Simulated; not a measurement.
# Tl2Ba3ClO5, PBE: a self-consistent calculation at fixed positions

Program: an electronic-structure code (development build), plane waves with its own PAW datasets. The cell is a crystal's, with a point defect. It was generated, and needn't be a real material.

## Input

Lengths are in Å, energies in eV and positions fractional. Keys for the starting density, mixing and convergence are left out.

```yaml
crystal:
  lattice:
    - [0.024448, 4.117947, -0.074392]
    - [4.331849, 0.024448, 0.061782]
    - [1.998002, 2.288111, -12.485872]
  atoms:
    - { symbol: Tl, position: [0.584945, 0.577244, 0.835321] }
    - { symbol: Tl, position: [0.430354, 0.415665, 0.16834] }
    - { symbol: Ba, position: [0.99752, 0.006535, 0.997696] }
    - { symbol: Ba, position: [0.16799, 0.153164, 0.666365] }
    - { symbol: Ba, position: [0.850126, 0.839758, 0.327179] }
    - { symbol: Cl, position: [0.688653, 0.686149, 0.579911] }
    - { symbol: O, position: [0.499691, 0.500319, 0.996718] }
    - { symbol: O, position: [0.595623, 0.089219, 0.825481] }
    - { symbol: O, position: [0.109345, 0.584844, 0.819628] }
    - { symbol: O, position: [0.395174, 0.89822, 0.181139] }
    - { symbol: O, position: [0.937912, 0.408333, 0.1797] }
kpoints:
  mp_grid: { grid: [5, 4, 2], shift: [0.0, 0.5, 0.0] }
magnetization:
  spin_polarized: false
scf:
  occupations: { method: fermi_dirac }
  lower_state_search: "off"
hamiltonian:
  pseudopotentials: { kind: paw }
  xc: pbe
basis:
  ecutwfc: 420
```

## Result

- Free energy: -44657.4721 eV per cell, -4059.7702 eV per atom (its zero depends on the PAW datasets)
- Energy extrapolated to zero smearing: -44657.4339 eV per cell
- Valence electrons: 93
- k-points at the start of the run: 20
- Spin: not polarised

Electrons near each atom are the smooth valence density's integral over a sphere (radii in Å: Tl 1.40, Ba 1.40, Cl 1.28, O 0.95). The spheres may overlap, only waves up to 11 Å⁻¹ are summed, and the values aren't ionic charges.

| Atom | Electrons |
|---|---|
| Tl 1 | 11.80 |
| Tl 2 | 11.71 |
| Ba 3 | 7.34 |
| Ba 4 | 7.37 |
| Ba 5 | 7.38 |
| Cl 6 | 6.26 |
| O 7 | 5.70 |
| O 8 | 5.63 |
| O 9 | 5.68 |
| O 10 | 5.64 |
| O 11 | 5.69 |

Long-wave Fourier components of the smooth valence density, as its integral over the cell times exp(-iG·r), in electrons:

| h k l | d, Å | Re | Im |
|---|---|---|---|
| 0 0 1 | 12.470 | 23.2 | 3.07 |
| 0 0 2 | 6.235 | -16.9 | -4.40 |
| 0 1 0 | 4.287 | -11.8 | 4.35 |
| 0 1 1 | 4.246 | -10.5 | -5.22 |
| 0 0 3 | 4.157 | -17.4 | 7.38 |
| 1 0 1 | 4.084 | -11.2 | -5.42 |
| 1 0 0 | 4.038 | -11.3 | 3.42 |
| 0 1 -1 | 3.887 | -7.03 | -3.19 |
| 0 1 2 | 3.796 | -6.37 | 2.98 |
| 1 0 2 | 3.742 | -7.83 | 4.06 |
| 1 0 -1 | 3.637 | -6.00 | -1.75 |
| 0 1 -2 | 3.318 | 11.5 | 0.56 |
| 1 0 3 | 3.232 | 12.2 | -1.92 |
| 0 1 3 | 3.224 | 12.7 | -1.43 |

This state isn't known to be the ground state.
